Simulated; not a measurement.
# Al2O2Br2, LDA with spin-orbit coupling: a self-consistent calculation at fixed positions

Program: an electronic-structure code (development build), plane waves with its own PAW datasets. The cell is a known structure type with other elements put in, then strained and with its atoms displaced. It was generated, and needn't be a real material.

## Input

Lengths are in Å, energies in eV and positions fractional. Keys for the starting density, mixing and convergence are left out.

```yaml
crystal:
  lattice:
    - [3.790937, -0.005299, 0.119343]
    - [-0.005284, 3.754482, 0.02433]
    - [0.252863, 0.051693, 8.097866]
  atoms:
    - { symbol: Al, position: [0.009973, 0.484898, 0.087655] }
    - { symbol: Al, position: [0.474969, 0.036847, 0.914653] }
    - { symbol: O, position: [0.021496, 0.957541, 0.955442] }
    - { symbol: O, position: [0.553128, 0.494898, 0.070719] }
    - { symbol: Br, position: [0.021884, 0.991371, 0.315941] }
    - { symbol: Br, position: [0.507776, 0.439104, 0.688484] }
kpoints:
  mp_grid: { grid: [5, 5, 3], shift: [0.0, 0.5, 0.5] }
magnetization:
  noncollinear: true
  spin_orbit: true
scf:
  occupations: { method: methfessel_paxton, width: 0.1615 }
hamiltonian:
  pseudopotentials: { kind: paw_fr }
  xc: lda
basis:
  ecutwfc: 420
```

## Result

- Free energy: -7530.5263 eV per cell, -1255.0877 eV per atom (its zero depends on the PAW datasets)
- Energy extrapolated to zero smearing: -7530.5263 eV per cell
- Valence electrons: 32
- k-points at the start of the run: 38
- Spin: spinor wavefunctions, with every site's spin moment under 0.01 μB

Electrons near each atom are the smooth valence density's integral over a sphere (radii in Å: Al 1.40, O 0.95, Br 1.40). The spheres may overlap, only waves up to 11 Å⁻¹ are summed, and the values aren't ionic charges.

| Atom | Electrons |
|---|---|
| Al 1 | 2.79 |
| Al 2 | 2.68 |
| O 3 | 5.74 |
| O 4 | 5.72 |
| Br 5 | 6.07 |
| Br 6 | 6.08 |

Long-wave Fourier components of the smooth valence density, as its integral over the cell times exp(-iG·r), in electrons:

| h k l | d, Å | Re | Im |
|---|---|---|---|
| 0 0 1 | 8.085 | 9.78 | -0.91 |
| 0 0 2 | 4.043 | 2.37 | -1.08 |
| 1 0 0 | 3.785 | 0.22 | 0.42 |
| 0 1 0 | 3.754 | 0.12 | -0.45 |
| 1 0 1 | 3.514 | 0.70 | -3.24 |
| 0 1 1 | 3.422 | 0.95 | -0.97 |
| 0 1 -1 | 3.388 | -1.17 | 3.56 |
| 1 0 -1 | 3.349 | 0.05 | 4.40 |
| 1 0 2 | 2.854 | 3.01 | 8.95 |
| 0 1 2 | 2.769 | -0.60 | 10.7 |
| 0 1 -2 | 2.733 | 2.12 | -7.67 |
| 0 0 3 | 2.695 | 7.86 | -1.15 |
| 1 0 -2 | 2.681 | -0.59 | -7.35 |
| 1 -1 0 | 2.670 | 11.6 | -4.69 |

This state isn't known to be the ground state.
